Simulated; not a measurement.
# Ru4O8, PBE: a self-consistent calculation at fixed positions

Program: an electronic-structure code (development build), plane waves with its own PAW datasets. The cell matches entry 2101930 of the Crystallography Open Database, at 0.976 times its volume per atom.

## Input

Lengths are in Å, energies in eV and positions fractional. Keys for the starting density, mixing and convergence are left out.

```yaml
crystal:
  lattice:
    - [4.456646, 0.0, 0.0]
    - [0.0, 4.456646, 0.0]
    - [0.0, 0.0, 6.16241481]
  atoms:
    - { symbol: Ru, position: [0.0, 0.0, 0.0] }
    - { symbol: Ru, position: [0.0, 0.0, 0.5] }
    - { symbol: Ru, position: [0.5, 0.5, 0.25] }
    - { symbol: Ru, position: [0.5, 0.5, 0.75] }
    - { symbol: O, position: [0.3056, 0.3056, 0.0] }
    - { symbol: O, position: [0.3056, 0.3056, 0.5] }
    - { symbol: O, position: [0.1944, 0.8056, 0.25] }
    - { symbol: O, position: [0.1944, 0.8056, 0.75] }
    - { symbol: O, position: [0.6944, 0.6944, 0.0] }
    - { symbol: O, position: [0.6944, 0.6944, 0.5] }
    - { symbol: O, position: [0.8056, 0.1944, 0.25] }
    - { symbol: O, position: [0.8056, 0.1944, 0.75] }
kpoints:
  mp_grid: { grid: [4, 4, 3], shift: [0.0, 0.0, 0.0] }
magnetization:
  spin_polarized: true
scf:
  occupations: { method: fermi_dirac }
hamiltonian:
  pseudopotentials: { kind: paw }
  xc: pbe
basis:
  ecutwfc: 420
```

## Result

- Free energy: -28046.6969 eV per cell, -2337.2247 eV per atom (its zero depends on the PAW datasets)
- Energy extrapolated to zero smearing: -28046.5749 eV per cell
- Valence electrons: 112
- k-points at the start of the run: 12
- Spin: collinear, with every site's spin moment under 0.01 μB

Electrons near each atom are the smooth valence density's integral over a sphere (radii in Å: Ru 1.40, O 0.95). The spheres may overlap, only waves up to 11 Å⁻¹ are summed, and the values aren't ionic charges.

| Atom | Electrons |
|---|---|
| Ru 1 | 16.00 |
| Ru 2 | 16.00 |
| Ru 3 | 16.00 |
| Ru 4 | 16.00 |
| O 5 | 5.77 |
| O 6 | 5.77 |
| O 7 | 5.77 |
| O 8 | 5.77 |
| O 9 | 5.77 |
| O 10 | 5.77 |
| O 11 | 5.77 |
| O 12 | 5.77 |

Long-wave Fourier components of the smooth valence density, as its integral over the cell times exp(-iG·r), in electrons:

| h k l | d, Å | Re | Im |
|---|---|---|---|
| 1 1 0 | 3.151 | 43.8 | 0.00 |
| 1 -1 0 | 3.151 | 43.8 | 0.00 |
| 0 1 2 | 2.534 | 21.4 | 0.00 |
| 0 1 -2 | 2.534 | 21.4 | 0.00 |
| 1 0 2 | 2.534 | 21.4 | 0.00 |
| 1 0 -2 | 2.534 | 21.4 | 0.00 |
| 0 2 0 | 2.228 | 6.43 | 0.00 |
| 2 0 0 | 2.228 | 6.43 | 0.00 |
| 1 1 2 | 2.203 | -23.7 | 0.00 |
| 1 1 -2 | 2.203 | -23.7 | 0.00 |
| 1 -1 2 | 2.203 | 23.7 | 0.00 |
| 1 -1 -2 | 2.203 | 23.7 | 0.00 |
| 1 2 0 | 1.993 | 14.6 | 0.00 |
| 1 -2 0 | 1.993 | -14.6 | 0.00 |

This state isn't known to be the ground state.
